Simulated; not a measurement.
# S6ReTbPr2, PBE +U: a self-consistent calculation at fixed positions

Program: an electronic-structure code (development build), plane waves with its own PAW datasets. The cell is a known structure type with other elements put in, at an estimated volume. It was generated, and needn't be a real material.

## Input

Lengths are in Å, energies in eV and positions fractional. Keys for the starting density, mixing and convergence are left out.

```yaml
crystal:
  lattice:
    - [0.0, 4.646444, 4.646444]
    - [4.646444, 0.0, 4.646444]
    - [4.646444, 4.646444, 0.0]
  atoms:
    - { symbol: S, position: [0.75, 0.25, 0.25], spin: 0.0 }
    - { symbol: S, position: [0.25, 0.75, 0.25], spin: 0.0 }
    - { symbol: S, position: [0.25, 0.75, 0.75], spin: 0.0 }
    - { symbol: S, position: [0.75, 0.25, 0.75], spin: 0.0 }
    - { symbol: S, position: [0.25, 0.25, 0.75], spin: 0.0 }
    - { symbol: S, position: [0.75, 0.75, 0.25], spin: 0.0 }
    - { symbol: Re, position: [0.0, 0.0, 0.0], spin: -2.0 }
    - { symbol: Tb, position: [0.5, 0.5, 0.5], spin: 6.0 }
    - { symbol: Pr, position: [0.25, 0.25, 0.25], spin: -2.0 }
    - { symbol: Pr, position: [0.75, 0.75, 0.75], spin: 2.0 }
kpoints:
  mp_grid: { grid: [4, 4, 4], shift: [0.0, 0.0, 0.0] }
magnetization:
  spin_polarized: true
scf:
  occupations: { method: fermi_dirac, width: 0.014 }
hamiltonian:
  pseudopotentials: { kind: paw }
  xc: pbe
  hubbard:
    projectors: all-electron-ortho-atomic
    sites:
      - { species: Pr, l: f, u_eff: 4.67 }
      - { species: Re, l: d, u_eff: 3.29 }
      - { species: Tb, l: f, u_eff: 2.53 }
    double_counting: amf
basis:
  ecutwfc: 420
```

## Result

- Free energy: -40110.9869 eV per cell, -4011.0987 eV per atom (its zero depends on the PAW datasets)
- Energy extrapolated to zero smearing: -40110.9837 eV per cell
- Valence electrons: 96
- k-points at the start of the run: 36 (the crystal's symmetry wasn't imposed)
- Spin: collinear
- Total spin moment of the cell: about 5.3 μB

Electrons near each atom are the smooth valence density's integral over a sphere (radii in Å: S 1.32, Re 1.40, Tb 1.40, Pr 1.40). The spheres may overlap, only waves up to 11 Å⁻¹ are summed, and the values aren't ionic charges. The spin moments are the program's own, from other spheres that don't overlap.

| Atom | Electrons | Spin moment, μB |
|---|---|---|
| S 1 | 5.65 | -0.01 |
| S 2 | 5.65 | -0.01 |
| S 3 | 5.66 | -0.01 |
| S 4 | 5.65 | -0.02 |
| S 5 | 5.66 | -0.01 |
| S 6 | 5.65 | -0.01 |
| Re 7 | 14.03 | -0.28 |
| Tb 8 | 17.84 | 5.64 |
| Pr 9 | 10.34 | -0.51 |
| Pr 10 | 10.34 | 0.51 |

Long-wave Fourier components of the smooth valence density, as its integral over the cell times exp(-iG·r), in electrons:

| h k l | d, Å | Re | Im |
|---|---|---|---|
| 0 0 1 | 5.365 | -3.75 | 0.02 |
| 0 1 0 | 5.365 | -3.75 | 0.00 |
| 1 0 0 | 5.365 | -3.75 | -0.02 |
| 1 1 1 | 5.365 | -3.75 | 0.00 |
| 0 1 1 | 4.646 | 17.6 | 0.00 |
| 1 0 1 | 4.646 | 17.6 | 0.00 |
| 1 1 0 | 4.646 | 17.6 | 0.00 |
| 0 1 -1 | 3.285 | 27.9 | 0.00 |
| 1 0 -1 | 3.285 | 27.9 | 0.00 |
| 1 1 2 | 3.285 | 27.9 | 0.00 |
| 1 2 1 | 3.285 | 27.9 | 0.00 |
| 1 -1 0 | 3.285 | 27.9 | 0.00 |
| 2 1 1 | 3.285 | 27.9 | 0.00 |
| 0 1 2 | 2.802 | -3.31 | -0.02 |

A later search on this cell and these settings reached a lower state, so the state above isn't the ground state. An open f shell has many self-consistent states, and a run often ends in a higher one.
